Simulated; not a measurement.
# U2Sb2, PBEsol: a self-consistent calculation at fixed positions

Program: an electronic-structure code (development build), plane waves with its own PAW datasets. The cell is a known structure type with other elements put in, at an estimated volume. It was generated, and needn't be a real material.

## Input

Lengths are in Å, energies in eV and positions fractional. Keys for the starting density, mixing and convergence are left out.

```yaml
crystal:
  lattice:
    - [6.30563175, 3.15281588, 3.15281588]
    - [3.15281588, 6.30563175, 3.15281588]
    - [3.15281588, 3.15281588, 6.30563175]
  atoms:
    - { symbol: U, position: [0.0, 0.0, 0.0], spin: 3.0 }
    - { symbol: U, position: [0.5, 0.5, 0.5], spin: 3.0 }
    - { symbol: Sb, position: [0.25, 0.25, 0.25] }
    - { symbol: Sb, position: [0.75, 0.75, 0.75] }
kpoints:
  mp_grid: { grid: [5, 5, 5], shift: [0.5, 0.5, 0.5] }
magnetization:
  spin_polarized: true
scf:
  occupations: { method: fermi_dirac, width: 0.0232 }
hamiltonian:
  pseudopotentials: { kind: paw }
  xc: pbesol
basis:
  ecutwfc: 420
```

## Result

- Free energy: -40628.1355 eV per cell, -10157.0339 eV per atom (its zero depends on the PAW datasets)
- Energy extrapolated to zero smearing: -40628.1291 eV per cell
- Valence electrons: 58
- k-points at the start of the run: 63 (the crystal's symmetry wasn't imposed)
- Spin: collinear
- Total spin moment of the cell: about 5.6 μB

Electrons near each atom are the smooth valence density's integral over a sphere (radii in Å: U 1.40, Sb 1.40). The spheres may overlap, only waves up to 11 Å⁻¹ are summed, and the values aren't ionic charges. The spin moments are the program's own, from other spheres that don't overlap.

| Atom | Electrons | Spin moment, μB |
|---|---|---|
| U 1 | 10.83 | 2.46 |
| U 2 | 10.83 | 2.46 |
| Sb 3 | 13.32 | -0.07 |
| Sb 4 | 13.32 | -0.07 |

Long-wave Fourier components of the smooth valence density, as the integral over the cell of the density times exp(-iG·r), in electrons:

| h k l | d, Å | Re | Im |
|---|---|---|---|
| 2 2 2 | 3.641 | -6.30 | 0.00 |
| 1 1 0 | 3.641 | -6.29 | 0.00 |
| 1 0 1 | 3.641 | -6.29 | 0.00 |
| 0 1 1 | 3.641 | -6.29 | 0.00 |
| 2 1 1 | 3.153 | 30.3 | 0.00 |
| 1 2 1 | 3.153 | 30.3 | 0.00 |
| 1 1 2 | 3.153 | 30.3 | 0.00 |
| 3 3 2 | 2.229 | 19.2 | 0.00 |
| 3 2 3 | 2.229 | 19.2 | 0.00 |
| 2 3 3 | 2.229 | 19.2 | 0.00 |
| 1 0 -1 | 2.229 | 19.2 | 0.00 |
| 0 1 -1 | 2.229 | 19.2 | 0.00 |
| 1 -1 0 | 2.229 | 19.2 | 0.00 |
| 4 3 3 | 1.901 | -7.25 | 0.00 |

This state isn't known to be the ground state. An open f shell has many self-consistent states, and a run often ends in a higher one.
